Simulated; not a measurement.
# Li4Be2Si2O8, r2SCAN: a self-consistent calculation at fixed positions

Program: an electronic-structure code (development build), plane waves with its own PAW datasets. The cell is strained, with displaced atoms. It was generated, and needn't be a real material.

## Input

Lengths are in Å, energies in eV and positions fractional. Keys for the starting density, mixing and convergence are left out.

```yaml
crystal:
  lattice:
    - [4.689162, -0.128813, -0.003949]
    - [-0.136244, 4.836231, 0.125817]
    - [-0.040552, 0.156779, 6.013784]
  atoms:
    - { symbol: Li, position: [0.987437, 0.140102, 0.577903] }
    - { symbol: Li, position: [0.496884, 0.847175, 0.067312] }
    - { symbol: Li, position: [0.546465, 0.314747, 0.761911] }
    - { symbol: Li, position: [0.978923, 0.723131, 0.246855] }
    - { symbol: Be, position: [0.518503, 0.317451, 0.218361] }
    - { symbol: Be, position: [0.043327, 0.675232, 0.758925] }
    - { symbol: Si, position: [0.954523, 0.173178, 0.995047] }
    - { symbol: Si, position: [0.507001, 0.838956, 0.504105] }
    - { symbol: O, position: [0.366986, 0.1424, 0.046986] }
    - { symbol: O, position: [0.847799, 0.847104, 0.576486] }
    - { symbol: O, position: [0.425061, 0.153708, 0.456064] }
    - { symbol: O, position: [0.900493, 0.819109, 0.923298] }
    - { symbol: O, position: [0.419405, 0.648102, 0.265427] }
    - { symbol: O, position: [0.907403, 0.351083, 0.762281] }
    - { symbol: O, position: [0.883689, 0.334883, 0.203218] }
    - { symbol: O, position: [0.343005, 0.66007, 0.730406] }
kpoints:
  mp_grid: { grid: [4, 4, 3], shift: [0.0, 0.0, 0.0] }
magnetization:
  spin_polarized: false
scf:
  occupations: { method: fermi_dirac, width: 0.1154 }
  lower_state_search: "off"
hamiltonian:
  pseudopotentials: { kind: paw }
  xc: r2scan
basis:
  ecutwfc: 500
```

## Result

- Free energy: -6850.6482 eV per cell, -428.1655 eV per atom (its zero depends on the PAW datasets)
- Energy extrapolated to zero smearing: -6850.6482 eV per cell
- Valence electrons: 72
- k-points at the start of the run: 26
- Spin: not polarised

Electrons near each atom are the smooth valence density's integral over a sphere (radii in Å: Li 1.40, Be 1.31, Si 1.40, O 0.95). The spheres may overlap, only waves up to 11 Å⁻¹ are summed, and the values aren't ionic charges.

| Atom | Electrons |
|---|---|
| Li 1 | 5.83 |
| Li 2 | 6.09 |
| Li 3 | 4.23 |
| Li 4 | 3.34 |
| Be 5 | 4.46 |
| Be 6 | 6.25 |
| Si 7 | 6.19 |
| Si 8 | 6.38 |
| O 9 | 5.89 |
| O 10 | 6.00 |
| O 11 | 5.93 |
| O 12 | 5.91 |
| O 13 | 5.88 |
| O 14 | 6.02 |
| O 15 | 5.93 |
| O 16 | 5.94 |

Long-wave Fourier components of the smooth valence density, as the integral over the cell of the density times exp(-iG·r), in electrons:

| h k l | d, Å | Re | Im |
|---|---|---|---|
| 0 0 1 | 6.008 | 1.44 | 2.65 |
| 0 1 0 | 4.826 | 2.46 | 0.79 |
| 1 0 0 | 4.684 | -0.25 | 2.12 |
| 0 1 1 | 3.861 | -3.89 | -1.71 |
| 1 0 -1 | 3.704 | 6.22 | -7.42 |
| 1 0 1 | 3.684 | 0.16 | 6.77 |
| 0 1 -1 | 3.671 | 1.46 | -1.59 |
| 1 -1 0 | 3.458 | -1.87 | 0.91 |
| 1 1 0 | 3.272 | -0.43 | -0.08 |
| 1 -1 -1 | 3.052 | -0.36 | -4.77 |
| 0 0 2 | 3.004 | -4.90 | -5.16 |
| 1 -1 1 | 2.945 | -3.76 | -0.52 |
| 1 1 1 | 2.912 | -6.14 | 0.04 |
| 1 1 -1 | 2.836 | 2.90 | -6.20 |

This state isn't known to be the ground state.
